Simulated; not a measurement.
# N5Nb4, r2SCAN: a self-consistent calculation at fixed positions

Program: an electronic-structure code (development build), plane waves with its own PAW datasets. The cell is a slab in vacuum. It was generated, and needn't be a real material.

## Input

Lengths are in Å, energies in eV and positions fractional. Keys for the starting density, mixing and convergence are left out.

```yaml
crystal:
  lattice:
    - [4.279439, 0.0, 0.0]
    - [2.265508, 4.818197, 0.0]
    - [0.0, 0.0, 20.95730422]
  atoms:
    - { symbol: "N", position: [0.43255, 0.00039, 0.40558652] }
    - { symbol: "N", position: [0.060415, 0.769274, 0.4981183] }
    - { symbol: "N", position: [0.639764, 0.579987, 0.58779905] }
    - { symbol: "N", position: [0.353781, 0.203959, 0.54622847] }
    - { symbol: "N", position: [0.743277, 0.396089, 0.45349756] }
    - { symbol: Nb, position: [0.84983, 0.177914, 0.54332083] }
    - { symbol: Nb, position: [0.254364, 0.407069, 0.45687375] }
    - { symbol: Nb, position: [0.534401, 0.774238, 0.50233139] }
    - { symbol: Nb, position: [0.144071, 0.57894, 0.59441348] }
kpoints:
  mp_grid: { grid: [5, 4, 1], shift: [0.0, 0.0, 0.0] }
magnetization:
  spin_polarized: false
scf:
  occupations: { method: fermi_dirac, width: 0.0324 }
  lower_state_search: "off"
hamiltonian:
  pseudopotentials: { kind: paw }
  xc: r2scan
efield:
  axis: 3
  dipole_correction: true
  amplitude: -0.283
basis:
  ecutwfc: 500
```

## Result

- Free energy: -20180.4238 eV per cell, -2242.2693 eV per atom (its zero depends on the PAW datasets)
- Energy extrapolated to zero smearing: -20180.4098 eV per cell
- Valence electrons: 77
- k-points at the start of the run: 11
- Spin: not polarised

Electrons near each atom are the smooth valence density's integral over a sphere (radii in Å: N 1.02, Nb 1.40). The spheres may overlap, only waves up to 11 Å⁻¹ are summed, and the values aren't ionic charges.

| Atom | Electrons |
|---|---|
| N 1 | 4.47 |
| N 2 | 5.17 |
| N 3 | 5.04 |
| N 4 | 5.10 |
| N 5 | 4.97 |
| Nb 6 | 11.71 |
| Nb 7 | 11.76 |
| Nb 8 | 11.85 |
| Nb 9 | 11.55 |

Long-wave Fourier components of the smooth valence density, as its integral over the cell times exp(-iG·r), in electrons:

| h k l | d, Å | Re | Im |
|---|---|---|---|
| 0 0 1 | 20.957 | -70.8 | 7.07 |
| 0 0 2 | 10.479 | 54.5 | -11.4 |
| 0 0 3 | 6.986 | -33.6 | 11.6 |
| 0 0 4 | 5.239 | 14.4 | -8.18 |
| 0 1 0 | 4.818 | -11.7 | -0.30 |
| 0 1 1 | 4.696 | 7.80 | -3.99 |
| 0 1 -1 | 4.696 | 12.6 | 5.15 |
| 0 1 2 | 4.378 | -2.55 | 5.19 |
| 0 1 -2 | 4.378 | -9.77 | -7.39 |
| 0 0 5 | 4.191 | -1.04 | 3.01 |
| 0 1 3 | 3.966 | -1.95 | -2.62 |
| 0 1 -3 | 3.966 | 4.07 | 4.87 |
| 1 1 0 | 3.948 | -2.65 | 2.19 |
| 1 1 1 | 3.880 | -0.32 | 1.63 |

This state isn't known to be the ground state.
